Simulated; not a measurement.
# Sb4O8, PBE: a self-consistent calculation at fixed positions

Program: an electronic-structure code (development build), plane waves with its own PAW datasets. The cell is disordered. It was generated, and needn't be a real material.

## Input

Lengths are in Å, energies in eV and positions fractional. Keys for the starting density, mixing and convergence are left out.

```yaml
crystal:
  lattice:
    - [5.414749, -0.070398, 0.313909]
    - [-0.374744, 5.349114, 0.75079]
    - [0.475926, -0.52521, 5.446952]
  atoms:
    - { symbol: Sb, position: [0.873961, 0.521899, 0.982507] }
    - { symbol: Sb, position: [0.279718, 0.681062, 0.590786] }
    - { symbol: Sb, position: [0.274899, 0.89168, 0.084959] }
    - { symbol: Sb, position: [0.939649, 0.202596, 0.41613] }
    - { symbol: O, position: [0.53163, 0.033036, 0.425336] }
    - { symbol: O, position: [0.782209, 0.751721, 0.424102] }
    - { symbol: O, position: [0.647408, 0.025619, 0.777097] }
    - { symbol: O, position: [0.316093, 0.24605, 0.583809] }
    - { symbol: O, position: [0.248646, 0.34097, 0.066528] }
    - { symbol: O, position: [0.503084, 0.387713, 0.273143] }
    - { symbol: O, position: [0.523017, 0.350304, 0.811239] }
    - { symbol: O, position: [0.727314, 0.92195, 0.097249] }
kpoints:
  mp_grid: { grid: [4, 4, 4], shift: [0.0, 0.5, 0.5] }
magnetization:
  spin_polarized: false
scf:
  occupations: { method: fermi_dirac }
  lower_state_search: "off"
hamiltonian:
  pseudopotentials: { kind: paw }
  xc: pbe
basis:
  ecutwfc: 420
```

## Result

- Free energy: -30449.3506 eV per cell, -2537.4459 eV per atom (its zero depends on the PAW datasets)
- Energy extrapolated to zero smearing: -30449.2318 eV per cell
- Valence electrons: 108
- k-points at the start of the run: 32
- Spin: not polarised

Electrons near each atom are the smooth valence density's integral over a sphere (radii in Å: Sb 1.40, O 0.95). The spheres may overlap, only waves up to 11 Å⁻¹ are summed, and the values aren't ionic charges.

| Atom | Electrons |
|---|---|
| Sb 1 | 12.92 |
| Sb 2 | 12.91 |
| Sb 3 | 12.87 |
| Sb 4 | 12.87 |
| O 5 | 5.43 |
| O 6 | 5.36 |
| O 7 | 5.35 |
| O 8 | 5.42 |
| O 9 | 5.43 |
| O 10 | 5.37 |
| O 11 | 5.36 |
| O 12 | 5.38 |

Long-wave Fourier components of the smooth valence density, as its integral over the cell times exp(-iG·r), in electrons:

| h k l | d, Å | Re | Im |
|---|---|---|---|
| 0 0 1 | 5.428 | -1.01 | -6.99 |
| 0 1 0 | 5.393 | 1.16 | -3.03 |
| 1 0 0 | 5.350 | -5.43 | -4.15 |
| 1 0 1 | 4.129 | 5.00 | -2.91 |
| 1 -1 0 | 3.960 | -10.9 | 1.13 |
| 0 1 1 | 3.922 | -7.09 | -1.53 |
| 0 1 -1 | 3.737 | -3.51 | 11.9 |
| 1 1 0 | 3.655 | -2.55 | 1.72 |
| 1 0 -1 | 3.556 | -0.52 | 8.16 |
| 1 -1 1 | 3.319 | -2.57 | -23.8 |
| 1 1 1 | 3.240 | -19.0 | -4.34 |
| 1 -1 -1 | 3.092 | -4.34 | -11.2 |
| 1 1 -1 | 2.859 | -0.77 | -5.70 |
| 0 0 2 | 2.714 | 19.2 | -4.00 |

This state isn't known to be the ground state.
